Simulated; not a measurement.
# Er2P2O8, PBE: a self-consistent calculation at fixed positions

Program: an electronic-structure code (development build), plane waves with its own PAW datasets. The cell is strained, with displaced atoms. It was generated, and needn't be a real material.

## Input

Lengths are in Å, energies in eV and positions fractional. Keys for the starting density, mixing and convergence are left out.

```yaml
crystal:
  lattice:
    - [-3.378746, 3.424783, 3.023456]
    - [3.413072, -3.403917, 3.038833]
    - [3.429853, 3.455024, -2.999619]
  atoms:
    - { symbol: Er, position: [0.881979, 0.10417, 0.739342] }
    - { symbol: Er, position: [0.129818, 0.887554, 0.281244] }
    - { symbol: P, position: [0.642623, 0.371164, 0.21117] }
    - { symbol: P, position: [0.370941, 0.612429, 0.746985] }
    - { symbol: O, position: [0.260682, 0.193137, 0.065155] }
    - { symbol: O, position: [0.158119, 0.579891, 0.885253] }
    - { symbol: O, position: [0.650652, 0.211463, 0.434509] }
    - { symbol: O, position: [0.239143, 0.322621, 0.570458] }
    - { symbol: O, position: [0.702059, 0.806431, 0.930479] }
    - { symbol: O, position: [0.750358, 0.668036, 0.410769] }
    - { symbol: O, position: [0.377341, 0.805974, 0.593854] }
    - { symbol: O, position: [0.777171, 0.356724, 0.061756] }
kpoints:
  mp_grid: { grid: [4, 4, 4], shift: [0.5, 0.5, 0.0] }
magnetization:
  spin_polarized: false
scf:
  occupations: { method: fermi_dirac }
  lower_state_search: "off"
hamiltonian:
  pseudopotentials: { kind: paw }
  xc: pbe
basis:
  ecutwfc: 420
```

## Result

- Free energy: -30231.1529 eV per cell, -2519.2627 eV per atom (its zero depends on the PAW datasets)
- Energy extrapolated to zero smearing: -30230.5152 eV per cell
- Valence electrons: 102
- k-points at the start of the run: 32
- Spin: not polarised

Electrons near each atom are the smooth valence density's integral over a sphere (radii in Å: Er 1.40, P 1.39, O 0.95). The spheres may overlap, only waves up to 11 Å⁻¹ are summed, and the values aren't ionic charges.

| Atom | Electrons |
|---|---|
| Er 1 | 20.12 |
| Er 2 | 19.95 |
| P 3 | 9.85 |
| P 4 | 10.37 |
| O 5 | 5.75 |
| O 6 | 5.87 |
| O 7 | 5.70 |
| O 8 | 6.13 |
| O 9 | 5.93 |
| O 10 | 5.99 |
| O 11 | 5.90 |
| O 12 | 6.19 |

Long-wave Fourier components of the smooth valence density, as its integral over the cell times exp(-iG·r), in electrons:

| h k l | d, Å | Re | Im |
|---|---|---|---|
| 0 0 1 | 4.888 | -4.11 | 2.39 |
| 1 -1 0 | 4.816 | 2.94 | 1.21 |
| 1 0 0 | 4.563 | 16.7 | 0.38 |
| 0 1 0 | 4.563 | 17.2 | -1.38 |
| 0 1 -1 | 4.533 | -15.9 | -2.65 |
| 1 0 -1 | 4.512 | 14.1 | 1.63 |
| 1 -1 1 | 3.440 | -42.8 | 1.57 |
| 1 -1 -1 | 3.421 | 43.5 | 1.79 |
| 1 1 -1 | 3.031 | 0.18 | 1.19 |
| 1 0 1 | 2.767 | -6.49 | 3.20 |
| 0 1 1 | 2.762 | 5.10 | -2.42 |
| 0 1 -2 | 2.742 | -5.01 | -4.56 |
| 1 0 -2 | 2.732 | -13.3 | -1.79 |
| 2 -1 0 | 2.729 | -7.15 | -0.52 |

This state isn't known to be the ground state.
